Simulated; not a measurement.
# Li8Cl2Ba2, a composed functional: a self-consistent calculation at fixed positions

Program: an electronic-structure code (development build), plane waves with its own PAW datasets. The cell is a known structure type with other elements put in, at an estimated volume. It was generated, and needn't be a real material.

## Input

Lengths are in Å, energies in eV and positions fractional. Keys for the starting density, mixing and convergence are left out.

```yaml
crystal:
  lattice:
    - [-6.171696, 0.0, 0.0]
    - [0.0, 0.0, 4.485429]
    - [0.0, 7.866955, 2.242714]
  atoms:
    - { symbol: Li, position: [0.9926, 0.0799, 0.8402] }
    - { symbol: Li, position: [0.4926, 0.9201, 0.1598] }
    - { symbol: Li, position: [0.2764, 0.669, 0.662] }
    - { symbol: Li, position: [0.7764, 0.331, 0.338] }
    - { symbol: Cl, position: [0.99884, 0.58647, 0.82706] }
    - { symbol: Cl, position: [0.49884, 0.41353, 0.17294] }
    - { symbol: Ba, position: [0.54, 0.15076, 0.69848] }
    - { symbol: Ba, position: [0.04, 0.84924, 0.30152] }
    - { symbol: Li, position: [0.801, 0.6989, 0.6022] }
    - { symbol: Li, position: [0.301, 0.3011, 0.3978] }
    - { symbol: Li, position: [0.1645, 0.4689, 0.0622] }
    - { symbol: Li, position: [0.6645, 0.5311, 0.9378] }
kpoints:
  mp_grid: { grid: [3, 4, 3], shift: [0.5, 0.5, 0.0] }
magnetization:
  spin_polarized: false
scf:
  occupations: { method: fermi_dirac }
  lower_state_search: "off"
hamiltonian:
  pseudopotentials: { kind: paw }
  xc: { exchange: slater, correlation: lda }
basis:
  ecutwfc: 420
```

## Result

- Free energy: -15261.1079 eV per cell, -1271.7590 eV per atom (its zero depends on the PAW datasets)
- Energy extrapolated to zero smearing: -15261.0031 eV per cell
- Valence electrons: 58
- k-points at the start of the run: 12
- Spin: not polarised

Electrons near each atom are the smooth valence density's integral over a sphere (radii in Å: Li 1.40, Cl 1.28, Ba 1.40). The spheres may overlap, only waves up to 11 Å⁻¹ are summed, and the values aren't ionic charges.

| Atom | Electrons |
|---|---|
| Li 1 | 2.98 |
| Li 2 | 2.98 |
| Li 3 | 3.03 |
| Li 4 | 3.03 |
| Cl 5 | 6.37 |
| Cl 6 | 6.37 |
| Ba 7 | 7.52 |
| Ba 8 | 7.52 |
| Li 9 | 3.07 |
| Li 10 | 3.07 |
| Li 11 | 3.20 |
| Li 12 | 3.20 |

Long-wave Fourier components of the smooth valence density, as its integral over the cell times exp(-iG·r), in electrons:

| h k l | d, Å | Re | Im |
|---|---|---|---|
| 0 0 1 | 7.867 | 1.22 | 0.00 |
| 1 0 1 | 4.856 | -3.49 | 0.94 |
| 1 0 -1 | 4.856 | 3.49 | -0.94 |
| 0 1 0 | 4.314 | -5.90 | 0.00 |
| 0 1 1 | 4.314 | -5.90 | 0.00 |
| 0 0 2 | 3.933 | -12.5 | 0.00 |
| 1 1 0 | 3.536 | 0.97 | 9.35 |
| 1 1 1 | 3.536 | -0.97 | -9.35 |
| 1 -1 0 | 3.536 | -0.97 | -9.35 |
| 1 -1 -1 | 3.536 | 0.97 | 9.35 |
| 0 1 2 | 3.409 | -3.25 | 0.00 |
| 0 1 -1 | 3.409 | -3.25 | 0.00 |
| 1 0 2 | 3.317 | -1.30 | 12.6 |
| 1 0 -2 | 3.317 | 1.30 | -12.6 |

This state isn't known to be the ground state.
